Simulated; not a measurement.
# Ru2LaO6Ag3, r2SCAN: a self-consistent calculation at fixed positions

Program: an electronic-structure code (development build), plane waves with its own PAW datasets. The cell is a slab in vacuum. It was generated, and needn't be a real material.

## Input

Lengths are in Å, energies in eV and positions fractional. Keys for the starting density, mixing and convergence are left out.

```yaml
crystal:
  lattice:
    - [5.436217, 0.0, 0.0]
    - [2.446858, 9.157237, 0.0]
    - [0.0, 0.0, 11.956734]
  atoms:
    - { symbol: Ru, position: [0.851135, 0.185506, 0.146131] }
    - { symbol: Ru, position: [0.426792, 0.050114, 0.047861] }
    - { symbol: La, position: [0.304453, 0.321365, 0.258069] }
    - { symbol: O, position: [0.49901, 0.261008, 0.098648] }
    - { symbol: O, position: [0.746538, 0.984468, 0.114929] }
    - { symbol: O, position: [0.456399, 0.501896, 0.274114] }
    - { symbol: O, position: [0.26961, 0.875402, 0.014501] }
    - { symbol: O, position: [0.214733, 0.089492, 0.218519] }
    - { symbol: O, position: [0.933767, 0.388256, 0.18194] }
    - { symbol: Ag, position: [0.356314, 0.683875, 0.152057] }
    - { symbol: Ag, position: [0.88986, 0.547372, 0.043785] }
    - { symbol: Ag, position: [0.84859, 0.788083, 0.230707] }
kpoints:
  mp_grid: { grid: [4, 2, 1], shift: [0.5, 0.5, 0.0] }
magnetization:
  spin_polarized: false
scf:
  occupations: { method: fermi_dirac }
  lower_state_search: "off"
hamiltonian:
  pseudopotentials: { kind: paw }
  xc: r2scan
basis:
  ecutwfc: 500
```

## Result

- Free energy: -44256.3959 eV per cell, -3688.0330 eV per atom (its zero depends on the PAW datasets)
- Energy extrapolated to zero smearing: -44256.2190 eV per cell
- Valence electrons: 136
- k-points at the start of the run: 4
- Spin: not polarised

Electrons near each atom are the smooth valence density's integral over a sphere (radii in Å: Ru 1.40, La 1.40, O 0.95, Ag 1.40). The spheres may overlap, only waves up to 11 Å⁻¹ are summed, and the values aren't ionic charges.

| Atom | Electrons |
|---|---|
| Ru 1 | 14.99 |
| Ru 2 | 14.94 |
| La 3 | 8.59 |
| O 4 | 5.69 |
| O 5 | 5.60 |
| O 6 | 5.58 |
| O 7 | 5.40 |
| O 8 | 5.51 |
| O 9 | 5.62 |
| Ag 10 | 17.84 |
| Ag 11 | 17.81 |
| Ag 12 | 17.81 |

Long-wave Fourier components of the smooth valence density, as its integral over the cell times exp(-iG·r), in electrons:

| h k l | d, Å | Re | Im |
|---|---|---|---|
| 0 0 1 | 11.957 | 72.1 | -90.3 |
| 0 1 0 | 9.157 | -0.13 | 4.42 |
| 0 1 1 | 7.270 | 7.72 | 4.63 |
| 0 1 -1 | 7.270 | 2.71 | -0.77 |
| 0 0 2 | 5.978 | -14.5 | -65.9 |
| 1 0 0 | 5.252 | -0.03 | 3.78 |
| 1 1 0 | 5.168 | -10.6 | 0.06 |
| 0 1 2 | 5.006 | 4.68 | -7.45 |
| 0 1 -2 | 5.006 | 6.30 | 2.37 |
| 1 0 1 | 4.809 | 2.72 | 2.10 |
| 1 0 -1 | 4.809 | -4.60 | 5.84 |
| 1 1 1 | 4.744 | -2.48 | -10.4 |
| 1 1 -1 | 4.744 | -17.0 | -8.54 |
| 0 2 0 | 4.579 | -5.62 | -16.7 |

This state isn't known to be the ground state.
